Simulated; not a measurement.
# B4Ru4Ni4, PBE: a self-consistent calculation at fixed positions

Program: an electronic-structure code (development build), plane waves with its own PAW datasets. The cell is a known structure type with other elements put in, then strained and with its atoms displaced. It was generated, and needn't be a real material.

## Input

Lengths are in Å, energies in eV and positions fractional. Keys for the starting density, mixing and convergence are left out.

```yaml
crystal:
  lattice:
    - [-0.009076, 4.196038, 3.213027]
    - [-0.040439, -4.191093, 3.206475]
    - [4.779391, 0.01564, -3.247633]
  atoms:
    - { symbol: B, position: [0.704905, 0.312007, 0.980306] }
    - { symbol: B, position: [0.356219, 0.726785, 0.036781] }
    - { symbol: B, position: [0.483119, 0.586677, 0.524705] }
    - { symbol: B, position: [0.060773, 0.943228, 0.462941] }
    - { symbol: Ru, position: [0.866541, 0.52107, 0.732369] }
    - { symbol: Ru, position: [0.805228, 0.155907, 0.270713] }
    - { symbol: Ru, position: [0.891276, 0.036382, 0.752179] }
    - { symbol: Ru, position: [0.273788, 0.119685, 0.196385] }
    - { symbol: Ni, position: [0.645739, 0.6262, 0.269347] }
    - { symbol: Ni, position: [0.345575, 0.394195, 0.729647] }
    - { symbol: Ni, position: [0.144599, 0.601373, 0.248125] }
    - { symbol: Ni, position: [0.366284, 0.882501, 0.765385] }
kpoints:
  mp_grid: { grid: [4, 4, 4], shift: [0.0, 0.0, 0.5] }
magnetization:
  spin_polarized: false
scf:
  occupations: { method: fermi_dirac }
  lower_state_search: "off"
hamiltonian:
  pseudopotentials: { kind: paw }
  xc: pbe
basis:
  ecutwfc: 420
```

## Result

- Free energy: -47497.8275 eV per cell, -3958.1523 eV per atom (its zero depends on the PAW datasets)
- Energy extrapolated to zero smearing: -47497.6637 eV per cell
- Valence electrons: 148
- k-points at the start of the run: 32
- Spin: not polarised

Electrons near each atom are the smooth valence density's integral over a sphere (radii in Å: B 1.15, Ru 1.40, Ni 1.38). The spheres may overlap, only waves up to 11 Å⁻¹ are summed, and the values aren't ionic charges.

| Atom | Electrons |
|---|---|
| B 1 | 3.11 |
| B 2 | 3.21 |
| B 3 | 3.29 |
| B 4 | 3.13 |
| Ru 5 | 15.38 |
| Ru 6 | 15.46 |
| Ru 7 | 15.48 |
| Ru 8 | 15.40 |
| Ni 9 | 18.47 |
| Ni 10 | 18.25 |
| Ni 11 | 18.32 |
| Ni 12 | 18.28 |

Long-wave Fourier components of the smooth valence density, as its integral over the cell times exp(-iG·r), in electrons:

| h k l | d, Å | Re | Im |
|---|---|---|---|
| 0 0 1 | 4.754 | -0.90 | 0.26 |
| 0 1 -1 | 4.522 | 3.36 | -8.73 |
| 1 0 -1 | 4.510 | -8.71 | -2.02 |
| 1 0 0 | 4.481 | -0.78 | -8.54 |
| 0 1 0 | 4.458 | -9.35 | 3.21 |
| 1 -1 0 | 4.194 | 0.23 | 4.77 |
| 1 1 -1 | 3.209 | -1.48 | -3.56 |
| 1 -1 1 | 3.157 | -6.06 | -2.82 |
| 1 -1 -1 | 3.133 | -5.64 | -3.10 |
| 0 1 -2 | 2.712 | 15.8 | -6.60 |
| 1 0 -2 | 2.702 | 10.1 | 7.08 |
| 1 0 1 | 2.683 | 6.65 | -10.1 |
| 1 1 -2 | 2.680 | -0.94 | -5.39 |
| 0 1 1 | 2.671 | 9.54 | 6.21 |

This state isn't known to be the ground state.
